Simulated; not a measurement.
# Ru2HoGe2, r2SCAN: a self-consistent calculation at fixed positions

Program: an electronic-structure code (development build), plane waves with its own PAW datasets. The cell is a known structure type with other elements put in, at an estimated volume. It was generated, and needn't be a real material.

## Input

Lengths are in Å, energies in eV and positions fractional. Keys for the starting density, mixing and convergence are left out.

```yaml
crystal:
  lattice:
    - [0.0, 4.196462, 0.0]
    - [4.196462, 0.0, 0.0]
    - [2.098231, 2.098231, -4.836514]
  atoms:
    - { symbol: Ru, position: [0.75, 0.25, 0.5] }
    - { symbol: Ru, position: [0.25, 0.75, 0.5] }
    - { symbol: Ho, position: [0.0, 0.0, 0.0] }
    - { symbol: Ge, position: [0.375, 0.375, 0.25] }
    - { symbol: Ge, position: [0.625, 0.625, 0.75] }
kpoints:
  mp_grid: { grid: [5, 5, 4], shift: [0.5, 0.5, 0.0] }
magnetization:
  spin_polarized: false
scf:
  occupations: { method: cold, width: 0.2184 }
hamiltonian:
  pseudopotentials: { kind: paw }
  xc: r2scan
basis:
  ecutwfc: 500
```

## Result

- Free energy: -31718.1687 eV per cell, -6343.6337 eV per atom (its zero depends on the PAW datasets)
- Energy extrapolated to zero smearing: -31718.1134 eV per cell
- Valence electrons: 81
- k-points at the start of the run: 51 (the crystal's symmetry wasn't imposed)
- Spin: not polarised

Electrons near each atom are the smooth valence density's integral over a sphere (radii in Å: Ru 1.40, Ho 1.40, Ge 1.40). The spheres may overlap, only waves up to 11 Å⁻¹ are summed, and the values aren't ionic charges.

| Atom | Electrons |
|---|---|
| Ru 1 | 15.48 |
| Ru 2 | 15.48 |
| Ho 3 | 18.91 |
| Ge 4 | 13.65 |
| Ge 5 | 13.65 |

Long-wave Fourier components of the smooth valence density, as its integral over the cell times exp(-iG·r), in electrons:

| h k l | d, Å | Re | Im |
|---|---|---|---|
| 0 0 1 | 4.837 | -9.02 | 0.00 |
| 0 1 0 | 3.850 | 0.14 | 0.00 |
| 0 1 1 | 3.850 | 0.14 | 0.00 |
| 1 0 0 | 3.850 | 0.14 | 0.00 |
| 1 0 1 | 3.850 | 0.14 | 0.00 |
| 1 1 1 | 2.967 | 13.5 | 0.00 |
| 1 -1 0 | 2.967 | 13.5 | 0.00 |
| 0 1 2 | 2.557 | 24.4 | 0.00 |
| 0 1 -1 | 2.557 | 24.4 | 0.00 |
| 1 0 2 | 2.557 | 24.4 | 0.00 |
| 1 0 -1 | 2.557 | 24.4 | 0.00 |
| 1 1 0 | 2.529 | 28.1 | 0.00 |
| 1 1 2 | 2.529 | 28.0 | 0.00 |
| 1 -1 1 | 2.529 | 28.1 | 0.00 |

This state isn't known to be the ground state.
